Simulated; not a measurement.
# SnCsAu, r2SCAN: a self-consistent calculation at fixed positions

Program: an electronic-structure code (development build), plane waves with its own PAW datasets. The cell is a known structure type with other elements put in, at an estimated volume, with no exact symmetry. It was generated, and needn't be a real material.

## Input

Lengths are in Å, energies in eV and positions fractional. Keys for the starting density, mixing and convergence are left out.

```yaml
crystal:
  lattice:
    - [-0.06210787, 3.67163896, 3.67165581]
    - [3.50425807, 0.05284164, 3.5567063]
    - [3.54977966, 3.60221006, 0.00732103]
  atoms:
    - { symbol: Sn, position: [0.986415, 0.012739, 0.008831] }
    - { symbol: Cs, position: [0.49054, 0.495813, 0.52288] }
    - { symbol: Au, position: [0.254848, 0.258705, 0.260144] }
kpoints:
  mp_grid: { grid: [4, 5, 4], shift: [0.0, 0.5, 0.0] }
magnetization:
  spin_polarized: false
scf:
  occupations: { method: fermi_dirac }
  lower_state_search: "off"
hamiltonian:
  pseudopotentials: { kind: paw }
  xc: r2scan
basis:
  ecutwfc: 500
```

## Result

- Free energy: -24886.9087 eV per cell, -8295.6362 eV per atom (its zero depends on the PAW datasets)
- Energy extrapolated to zero smearing: -24886.8504 eV per cell
- Valence electrons: 42
- k-points at the start of the run: 42
- Spin: not polarised

Electrons near each atom are the smooth valence density's integral over a sphere (radii in Å: Sn 1.40, Cs 1.40, Au 1.40). The spheres may overlap, only waves up to 11 Å⁻¹ are summed, and the values aren't ionic charges.

| Atom | Electrons |
|---|---|
| Sn 1 | 12.12 |
| Cs 2 | 6.80 |
| Au 3 | 17.86 |

Long-wave Fourier components of the smooth valence density, as its integral over the cell times exp(-iG·r), in electrons:

| h k l | d, Å | Re | Im |
|---|---|---|---|
| 1 0 0 | 4.243 | 4.83 | -14.3 |
| 1 1 1 | 4.146 | 7.50 | 14.3 |
| 0 0 1 | 4.136 | 4.42 | -14.5 |
| 0 1 0 | 4.066 | 4.48 | -15.4 |
| 1 0 1 | 3.609 | -0.04 | 1.21 |
| 1 1 0 | 3.608 | -0.05 | 1.54 |
| 0 1 1 | 3.557 | -0.14 | -0.13 |
| 2 1 1 | 2.596 | 19.1 | -1.56 |
| 1 0 -1 | 2.572 | 18.9 | 1.73 |
| 1 -1 0 | 2.538 | 18.6 | 1.45 |
| 1 1 2 | 2.528 | 18.4 | -3.19 |
| 0 1 -1 | 2.510 | 18.4 | 0.23 |
| 1 2 1 | 2.496 | 18.1 | -2.90 |
| 2 1 0 | 2.212 | 5.72 | 8.55 |

This state isn't known to be the ground state.
